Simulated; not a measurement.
# C2SnH4, r2SCAN: a self-consistent calculation at fixed positions

Program: an electronic-structure code (development build), plane waves with its own PAW datasets. The system is an isolated atom, molecule or cluster in a periodic box.

## Input

Lengths are in Å, energies in eV and positions fractional. Keys for the starting density, mixing and convergence are left out.

```yaml
crystal:
  lattice:
    - [11.528922, 0.0, 0.0]
    - [0.0, 10.362266, 0.0]
    - [0.0, 0.0, 11.969108]
  atoms:
    - { symbol: C, position: [0.479970136, 0.476816144, 0.412044622], spin: 0.0 }
    - { symbol: Sn, position: [0.357613655, 0.552290531, 0.534300351], spin: 2.0 }
    - { symbol: C, position: [0.582438613, 0.522269017, 0.409050265], spin: 0.0 }
    - { symbol: H, position: [0.450088592, 0.407887973, 0.352680146], spin: 0.0 }
    - { symbol: H, position: [0.427865514, 0.576817489, 0.655784404], spin: 0.0 }
    - { symbol: H, position: [0.615142243, 0.592112027, 0.46063802], spin: 0.0 }
    - { symbol: H, position: [0.642386345, 0.486867256, 0.344215596], spin: 0.0 }
kpoints:
  mp_grid: { grid: [1, 1, 1], shift: [0.0, 0.0, 0.0] }
magnetization:
  spin_polarized: true
scf:
  occupations: { method: fermi_dirac }
hamiltonian:
  pseudopotentials: { kind: paw }
  xc: r2scan
basis:
  ecutwfc: 500
```

## Result

- Free energy: -6602.3844 eV per cell, -943.1978 eV per atom (its zero depends on the PAW datasets)
- Energy extrapolated to zero smearing: -6602.3839 eV per cell
- Valence electrons: 26
- k-points at the start of the run: 1
- Spin: collinear, with every site's spin moment under 0.01 μB

Electrons near each atom are the smooth valence density's integral over a sphere (radii in Å: C 1.06, Sn 1.40, H 0.66). The spheres may overlap, only waves up to 11 Å⁻¹ are summed, and the values aren't ionic charges.

| Atom | Electrons |
|---|---|
| C 1 | 4.56 |
| Sn 2 | 12.30 |
| C 3 | 4.76 |
| H 4 | 0.90 |
| H 5 | 0.70 |
| H 6 | 0.97 |
| H 7 | 0.87 |

Long-wave Fourier components of the smooth valence density, as its integral over the cell times exp(-iG·r), in electrons:

| h k l | d, Å | Re | Im |
|---|---|---|---|
| 0 0 1 | 11.969 | -22.2 | -2.25 |
| 1 0 0 | 11.529 | -18.6 | -8.32 |
| 0 1 0 | 10.362 | -23.6 | 4.67 |
| 1 0 1 | 8.303 | 19.4 | 10.6 |
| 1 0 -1 | 8.303 | 11.9 | 5.38 |
| 0 1 1 | 7.834 | 18.6 | -2.14 |
| 0 1 -1 | 7.834 | 21.8 | -6.56 |
| 1 1 0 | 7.707 | 19.7 | 4.71 |
| 1 -1 0 | 7.707 | 14.2 | 10.1 |
| 1 1 1 | 6.480 | -19.0 | -6.02 |
| 1 1 -1 | 6.480 | -14.6 | -3.31 |
| 1 -1 1 | 6.480 | -16.4 | -13.3 |
| 1 -1 -1 | 6.480 | -7.11 | -5.99 |
| 0 0 2 | 5.985 | 13.6 | 2.67 |

This state isn't known to be the ground state.
